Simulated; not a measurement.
# NiAs, r2SCANh: a self-consistent calculation at fixed positions

Program: an electronic-structure code (development build), plane waves with its own PAW datasets. The cell is a known structure type with other elements put in, at an estimated volume. It was generated, and needn't be a real material.

## Input

Lengths are in Å, energies in eV and positions fractional. Keys for the starting density, mixing and convergence are left out.

```yaml
crystal:
  lattice:
    - [0.0, 2.727659, 2.727659]
    - [2.727659, 0.0, 2.727659]
    - [2.727659, 2.727659, 0.0]
  atoms:
    - { symbol: Ni, position: [0.0, 0.0, 0.0] }
    - { symbol: As, position: [0.25, 0.25, 0.25] }
kpoints:
  mp_grid: { grid: [3, 3, 3], shift: [0, 0, 0] }
magnetization:
  spin_polarized: false
scf:
  occupations: { method: fermi_dirac, width: 0.0485 }
hamiltonian:
  pseudopotentials: { kind: paw }
  xc: r2scanh
basis:
  ecutwfc: 500
```

## Result

The hybrid ran on the mesh above. Its free energy and density were then corrected to a 6×6×6 mesh, by adding the change that an r2SCAN run showed between the two meshes.

- Free energy: -10707.9135 eV per cell, -5353.9567 eV per atom (its zero depends on the PAW datasets)
- Valence electrons: 33
- k-points at the start of the run: 4
- Spin: not polarised

Electrons near each atom are the smooth valence density's integral over a sphere (radii in Å: Ni 1.38, As 1.40). The spheres may overlap, only waves up to 11 Å⁻¹ are summed, and the values aren't ionic charges.

| Atom | Electrons |
|---|---|
| Ni 1 | 17.74 |
| As 2 | 14.08 |

Long-wave Fourier components of the smooth valence density, as the integral over the cell of the density times exp(-iG·r), in electrons:

| h k l | d, Å | Re | Im |
|---|---|---|---|
| 0 1 0 | 3.150 | 13.9 | -10.3 |
| 1 0 0 | 3.150 | 13.9 | -10.3 |
| 0 0 1 | 3.150 | 13.9 | -10.3 |
| 1 1 1 | 3.150 | 13.9 | 10.3 |
| 0 1 1 | 2.728 | 3.60 | 0.00 |
| 1 0 1 | 2.728 | 3.60 | 0.00 |
| 1 1 0 | 2.728 | 3.60 | 0.00 |
| 0 1 -1 | 1.929 | 17.1 | 0.00 |
| 1 0 -1 | 1.929 | 17.1 | 0.00 |
| 1 1 2 | 1.929 | 17.1 | 0.00 |
| 1 2 1 | 1.929 | 17.1 | 0.00 |
| 1 -1 0 | 1.929 | 17.1 | 0.00 |
| 2 1 1 | 1.929 | 17.1 | 0.00 |
| 0 1 2 | 1.645 | 8.72 | 5.70 |

This state isn't known to be the ground state. Spin polarisation was switched off, and a magnetic state may lie much lower.
